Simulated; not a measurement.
# NiNaF3, r2SCAN0: a self-consistent calculation at fixed positions

Program: an electronic-structure code (development build), plane waves with its own PAW datasets. The cell is a known structure type with other elements put in, then strained and with its atoms displaced. It was generated, and needn't be a real material.

## Input

Lengths are in Å, energies in eV and positions fractional. Keys for the starting density, mixing and convergence are left out.

```yaml
crystal:
  lattice:
    - [3.791572, -0.186931, 0.114697]
    - [-0.186931, 3.879589, 0.08684]
    - [0.114697, 0.08684, 3.711595]
  atoms:
    - { symbol: Ni, position: [0.989328, 0.998825, 0.020443], spin: 2.0 }
    - { symbol: Na, position: [0.517248, 0.526396, 0.487611], spin: 0.0 }
    - { symbol: F, position: [0.488062, 0.01303, 0.004405], spin: 0.0 }
    - { symbol: F, position: [0.01366, 0.508198, 0.010118], spin: 0.0 }
    - { symbol: F, position: [0.006585, 0.019614, 0.514725], spin: 0.0 }
kpoints:
  mp_grid: { grid: [3, 3, 3], shift: [0, 0, 0] }
magnetization:
  spin_polarized: true
scf:
  occupations: { method: fermi_dirac, width: 0.0381 }
hamiltonian:
  pseudopotentials: { kind: paw }
  xc: r2scan0
basis:
  ecutwfc: 500
```

## Result

The hybrid ran on the mesh above. Its free energy and density were then corrected to a 5×5×5 mesh, by adding the change that an r2SCAN run showed between the two meshes.

- Free energy: -9763.7411 eV per cell, -1952.7482 eV per atom (its zero depends on the PAW datasets)
- Valence electrons: 48
- k-points at the start of the run: 14
- Spin: collinear
- Total spin moment of the cell: about 2.0 μB

Electrons near each atom are the smooth valence density's integral over a sphere (radii in Å: Ni 1.38, Na 1.40, F 0.96). The spheres may overlap, only waves up to 11 Å⁻¹ are summed, and the values aren't ionic charges. The spin moments are the program's own, from other spheres that don't overlap.

| Atom | Electrons | Spin moment, μB |
|---|---|---|
| Ni 1 | 18.45 | 1.75 |
| Na 2 | 8.16 | 0.00 |
| F 3 | 6.84 | 0.06 |
| F 4 | 6.82 | 0.06 |
| F 5 | 6.86 | 0.06 |

Long-wave Fourier components of the smooth valence density, as the integral over the cell of the density times exp(-iG·r), in electrons:

| h k l | d, Å | Re | Im |
|---|---|---|---|
| 0 1 0 | 3.862 | 13.7 | 0.37 |
| 1 0 0 | 3.772 | 13.6 | 0.53 |
| 0 0 1 | 3.703 | 13.4 | -2.42 |
| 1 -1 0 | 2.844 | 14.2 | 0.94 |
| 0 1 1 | 2.743 | 14.0 | -0.95 |
| 1 0 1 | 2.732 | 13.9 | -1.31 |
| 0 1 -1 | 2.608 | 13.4 | 0.01 |
| 1 1 0 | 2.574 | 13.3 | -0.84 |
| 1 0 -1 | 2.561 | 13.3 | 0.39 |
| 1 -1 1 | 2.268 | -7.88 | -1.68 |
| 1 -1 -1 | 2.243 | -7.93 | 0.52 |
| 1 1 1 | 2.195 | -7.36 | 2.67 |
| 1 1 -1 | 2.041 | -6.91 | 4.55 |
| 0 2 0 | 1.931 | 26.6 | -3.50 |

This state isn't known to be the ground state. The atoms' spin moments are those before the correction to the finer mesh.
